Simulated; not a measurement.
# Ni2O6La2, PBE: a self-consistent calculation at fixed positions

Program: an electronic-structure code (development build), plane waves with its own PAW datasets. The cell is a known structure type with other elements put in, at an estimated volume. It was generated, and needn't be a real material.

## Input

Lengths are in Å, energies in eV and positions fractional. Keys for the starting density, mixing and convergence are left out.

```yaml
crystal:
  lattice:
    - [0.0, 3.92001034, 3.92001034]
    - [3.92001034, 0.0, 3.92001034]
    - [3.92001034, 3.92001034, 0.0]
  symmetry: { detect: false, time_reversal: true }
  atoms:
    - { symbol: Ni, position: [0.0, 0.0, 0.0], spin: 3.0 }
    - { symbol: Ni, position: [0.5, 0.5, 0.5], spin: 3.0 }
    - { symbol: O, position: [0.75, 0.25, 0.25] }
    - { symbol: O, position: [0.25, 0.75, 0.75] }
    - { symbol: O, position: [0.25, 0.75, 0.25] }
    - { symbol: O, position: [0.75, 0.25, 0.75] }
    - { symbol: O, position: [0.25, 0.25, 0.75] }
    - { symbol: O, position: [0.75, 0.75, 0.25] }
    - { symbol: La, position: [0.25, 0.25, 0.25] }
    - { symbol: La, position: [0.75, 0.75, 0.75] }
kpoints:
  mp_grid: { grid: [4, 4, 4], shift: [0.0, 0.0, 0.0] }
magnetization:
  spin_polarized: true
scf:
  occupations: { method: gaussian, width: 0.0342 }
hamiltonian:
  pseudopotentials: { kind: paw }
  xc: pbe
basis:
  ecutwfc: 420
```

## Result

- Free energy: -27590.3335 eV per cell, -2759.0333 eV per atom (its zero depends on the PAW datasets)
- Energy extrapolated to zero smearing: -27590.3317 eV per cell
- Valence electrons: 94
- k-points at the start of the run: 36
- Spin: collinear
- Total spin moment of the cell: about -0.4 μB

Electrons near each atom are the smooth valence density's integral over a sphere (radii in Å: Ni 1.38, O 0.95, La 1.40). The spheres may overlap, only waves up to 11 Å⁻¹ are summed, and the values aren't ionic charges. The spin moments are the program's own, from other spheres that don't overlap.

| Atom | Electrons | Spin moment, μB |
|---|---|---|
| Ni 1 | 18.35 | -0.17 |
| Ni 2 | 18.35 | -0.17 |
| O 3 | 5.63 | -0.02 |
| O 4 | 5.63 | -0.02 |
| O 5 | 5.63 | -0.02 |
| O 6 | 5.63 | -0.02 |
| O 7 | 5.63 | -0.02 |
| O 8 | 5.63 | -0.02 |
| La 9 | 8.05 | 0.00 |
| La 10 | 8.05 | 0.00 |

Long-wave Fourier components of the smooth valence density, as its integral over the cell times exp(-iG·r), in electrons:

| h k l | d, Å | Re | Im |
|---|---|---|---|
| 0 1 1 | 3.920 | 28.5 | 0.00 |
| 1 0 1 | 3.920 | 28.5 | 0.00 |
| 1 1 0 | 3.920 | 28.5 | 0.00 |
| 1 1 2 | 2.772 | 24.2 | 0.00 |
| 1 2 1 | 2.772 | 24.2 | 0.00 |
| 1 -1 0 | 2.772 | 24.2 | 0.00 |
| 2 1 1 | 2.772 | 24.2 | 0.00 |
| 0 1 -1 | 2.772 | 24.2 | 0.00 |
| 1 0 -1 | 2.772 | 24.2 | 0.00 |
| 2 2 2 | 2.263 | -2.48 | 0.00 |
| 0 0 2 | 2.263 | -2.48 | 0.00 |
| 0 2 0 | 2.263 | -2.48 | 0.00 |
| 2 0 0 | 2.263 | -2.48 | 0.00 |
| 0 2 2 | 1.960 | 40.5 | 0.00 |

This state isn't known to be the ground state.
